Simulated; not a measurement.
# Sb2Fe2Se6, PBE: a self-consistent calculation at fixed positions

Program: an electronic-structure code (development build), plane waves with its own PAW datasets. The cell is a known structure type with other elements put in, at an estimated volume. It was generated, and needn't be a real material.

## Input

Lengths are in Å, energies in eV and positions fractional. Keys for the starting density, mixing and convergence are left out.

```yaml
crystal:
  lattice:
    - [6.498054, 0.0, 0.0]
    - [3.249027, -5.62858, 0.0]
    - [2.19288, 0.0, -7.084072]
  atoms:
    - { symbol: Sb, position: [0.0571, 0.0, 0.8292] }
    - { symbol: Sb, position: [0.9429, 0.0, 0.1708] }
    - { symbol: Fe, position: [0.3328, 0.3344, 0.0] }
    - { symbol: Fe, position: [0.6672, 0.6656, 0.0] }
    - { symbol: Se, position: [0.7508, 0.0, 0.7526] }
    - { symbol: Se, position: [0.2492, 0.0, 0.2474] }
    - { symbol: Se, position: [0.414, 0.6682, 0.7521] }
    - { symbol: Se, position: [0.9178, 0.6682, 0.2479] }
    - { symbol: Se, position: [0.586, 0.3318, 0.2479] }
    - { symbol: Se, position: [0.0822, 0.3318, 0.7521] }
kpoints:
  mp_grid: { grid: [4, 3, 3], shift: [0.0, 0.5, 0.5] }
magnetization:
  spin_polarized: false
scf:
  occupations: { method: fermi_dirac }
  lower_state_search: "off"
hamiltonian:
  pseudopotentials: { kind: paw }
  xc: pbe
basis:
  ecutwfc: 420
```

## Result

- Free energy: -54735.9467 eV per cell, -5473.5947 eV per atom (its zero depends on the PAW datasets)
- Energy extrapolated to zero smearing: -54735.7499 eV per cell
- Valence electrons: 158
- k-points at the start of the run: 19
- Spin: not polarised

Electrons near each atom are the smooth valence density's integral over a sphere (radii in Å: Sb 1.40, Fe 1.40, Se 1.40). The spheres may overlap, only waves up to 11 Å⁻¹ are summed, and the values aren't ionic charges.

| Atom | Electrons |
|---|---|
| Sb 1 | 14.02 |
| Sb 2 | 14.02 |
| Fe 3 | 15.05 |
| Fe 4 | 15.05 |
| Se 5 | 15.18 |
| Se 6 | 15.18 |
| Se 7 | 15.18 |
| Se 8 | 15.18 |
| Se 9 | 15.18 |
| Se 10 | 15.18 |

Long-wave Fourier components of the smooth valence density, as its integral over the cell times exp(-iG·r), in electrons:

| h k l | d, Å | Re | Im |
|---|---|---|---|
| 0 0 1 | 7.084 | 43.7 | 0.00 |
| 0 1 0 | 5.629 | 10.8 | 0.00 |
| 1 0 0 | 5.436 | 9.33 | 0.00 |
| 1 1 0 | 5.436 | 9.33 | 0.00 |
| 1 0 1 | 4.980 | 4.39 | 0.00 |
| 1 1 1 | 4.980 | 4.39 | 0.00 |
| 0 1 1 | 4.407 | -2.67 | 0.00 |
| 0 1 -1 | 4.407 | -2.67 | 0.00 |
| 1 0 -1 | 3.857 | -9.94 | 0.00 |
| 1 1 -1 | 3.857 | -9.94 | 0.00 |
| 0 0 2 | 3.542 | -57.6 | 0.00 |
| 1 0 2 | 3.397 | -16.7 | 0.00 |
| 1 1 2 | 3.397 | -16.7 | 0.00 |
| 2 1 1 | 3.213 | 41.1 | 0.00 |

This state isn't known to be the ground state.
